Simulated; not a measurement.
# Cs2YCl5FNa, PBE: a self-consistent calculation at fixed positions

Program: an electronic-structure code (development build), plane waves with its own PAW datasets. The cell is a crystal's, with a point defect. It was generated, and needn't be a real material.

## Input

Lengths are in Å, energies in eV and positions fractional. Keys for the starting density, mixing and convergence are left out.

```yaml
crystal:
  lattice:
    - [0.000104, 5.211746, 5.212714]
    - [5.211355, 0.000485, 5.212333]
    - [5.211812, 5.211822, 2.7e-05]
  atoms:
    - { symbol: Cs, position: [0.216792, 0.265716, 0.293852] }
    - { symbol: Cs, position: [0.762836, 0.758372, 0.732503] }
    - { symbol: "Y", position: [0.036346, 0.019248, 0.979955] }
    - { symbol: Cl, position: [0.7366, 0.259971, 0.245043] }
    - { symbol: Cl, position: [0.258381, 0.757352, 0.237003] }
    - { symbol: Cl, position: [0.216082, 0.763282, 0.752843] }
    - { symbol: F, position: [0.759146, 0.251475, 0.729904] }
    - { symbol: Cl, position: [0.23132, 0.247602, 0.769363] }
    - { symbol: Cl, position: [0.741509, 0.752274, 0.238791] }
    - { symbol: Na, position: [0.522954, 0.47098, 0.509862] }
kpoints:
  mp_grid: { grid: [3, 3, 3], shift: [0.0, 0.0, 0.0] }
magnetization:
  spin_polarized: false
scf:
  occupations: { method: fermi_dirac }
  lower_state_search: "off"
hamiltonian:
  pseudopotentials: { kind: paw }
  xc: pbe
basis:
  ecutwfc: 420
```

## Result

- Free energy: -22901.1517 eV per cell, -2290.1152 eV per atom (its zero depends on the PAW datasets)
- Energy extrapolated to zero smearing: -22901.1517 eV per cell
- Valence electrons: 80
- k-points at the start of the run: 14
- Spin: not polarised

Electrons near each atom are the smooth valence density's integral over a sphere (radii in Å: Cs 1.40, Y 1.40, Cl 1.28, F 0.96, Na 1.40). The spheres may overlap, only waves up to 11 Å⁻¹ are summed, and the values aren't ionic charges.

| Atom | Electrons |
|---|---|
| Cs 1 | 6.69 |
| Cs 2 | 6.68 |
| Y 3 | 9.06 |
| Cl 4 | 6.27 |
| Cl 5 | 6.27 |
| Cl 6 | 6.27 |
| F 7 | 6.64 |
| Cl 8 | 6.41 |
| Cl 9 | 6.23 |
| Na 10 | 8.37 |

Long-wave Fourier components of the smooth valence density, as its integral over the cell times exp(-iG·r), in electrons:

| h k l | d, Å | Re | Im |
|---|---|---|---|
| 1 1 1 | 6.018 | -0.18 | -0.90 |
| 0 0 1 | 6.018 | -0.91 | 2.36 |
| 1 0 0 | 6.018 | 3.52 | 0.46 |
| 0 1 0 | 6.018 | 0.86 | -3.14 |
| 1 1 0 | 5.213 | 15.8 | -3.48 |
| 1 0 1 | 5.212 | 13.9 | -0.43 |
| 0 1 1 | 5.212 | 16.5 | 4.30 |
| 2 1 1 | 3.686 | 10.4 | -3.35 |
| 1 0 -1 | 3.686 | 13.6 | -5.69 |
| 1 2 1 | 3.685 | 13.9 | -3.09 |
| 0 1 -1 | 3.685 | 10.9 | 0.69 |
| 1 1 2 | 3.685 | 10.9 | -4.65 |
| 1 -1 0 | 3.685 | 10.9 | -2.82 |
| 2 1 0 | 3.143 | -3.49 | -0.42 |

This state isn't known to be the ground state.
